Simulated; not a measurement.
# La3Sn, r2SCAN with spin-orbit coupling: a self-consistent calculation at fixed positions

Program: an electronic-structure code (development build), plane waves with its own PAW datasets. The cell is a known structure type with other elements put in, at an estimated volume. It was generated, and needn't be a real material.

## Input

Lengths are in Å, energies in eV and positions fractional. Keys for the starting density, mixing and convergence are left out.

```yaml
crystal:
  lattice:
    - [5.055859, 0.0, 0.0]
    - [0.0, 5.055859, 0.0]
    - [0.0, 0.0, 5.055859]
  atoms:
    - { symbol: La, position: [0.0, 0.5, 0.5] }
    - { symbol: La, position: [0.5, 0.0, 0.5] }
    - { symbol: La, position: [0.5, 0.5, 0.0] }
    - { symbol: Sn, position: [0.0, 0.0, 0.0] }
kpoints:
  mp_grid: { grid: [4, 4, 4], shift: [0.0, 0.0, 0.0] }
magnetization:
  noncollinear: true
  spin_orbit: true
scf:
  occupations: { method: fermi_dirac }
hamiltonian:
  pseudopotentials: { kind: paw_fr }
  xc: r2scan
basis:
  ecutwfc: 500
```

## Result

- Free energy: -24782.7087 eV per cell, -6195.6772 eV per atom (its zero depends on the PAW datasets)
- Energy extrapolated to zero smearing: -24782.6228 eV per cell
- Valence electrons: 47
- k-points at the start of the run: 10
- Spin: spinor wavefunctions, with every site's spin moment under 0.01 μB

Electrons near each atom are the smooth valence density's integral over a sphere (radii in Å: La 1.40, Sn 1.40). The spheres may overlap, only waves up to 11 Å⁻¹ are summed, and the values aren't ionic charges.

| Atom | Electrons |
|---|---|
| La 1 | 8.29 |
| La 2 | 8.29 |
| La 3 | 8.29 |
| Sn 4 | 12.29 |

Long-wave Fourier components of the smooth valence density, as its integral over the cell times exp(-iG·r), in electrons:

| h k l | d, Å | Re | Im |
|---|---|---|---|
| 0 0 1 | 5.056 | 3.96 | 0.00 |
| 0 1 0 | 5.056 | 3.96 | 0.00 |
| 1 0 0 | 5.056 | 3.96 | 0.00 |
| 0 1 1 | 3.575 | 4.34 | 0.00 |
| 0 1 -1 | 3.575 | 4.34 | 0.00 |
| 1 0 1 | 3.575 | 4.34 | 0.00 |
| 1 0 -1 | 3.575 | 4.34 | 0.00 |
| 1 1 0 | 3.575 | 4.34 | 0.00 |
| 1 -1 0 | 3.575 | 4.34 | 0.00 |
| 1 1 1 | 2.919 | 19.2 | 0.00 |
| 1 1 -1 | 2.919 | 19.2 | 0.00 |
| 1 -1 1 | 2.919 | 19.2 | 0.00 |
| 1 -1 -1 | 2.919 | 19.2 | 0.00 |
| 0 0 2 | 2.528 | 15.3 | 0.00 |

This state isn't known to be the ground state.
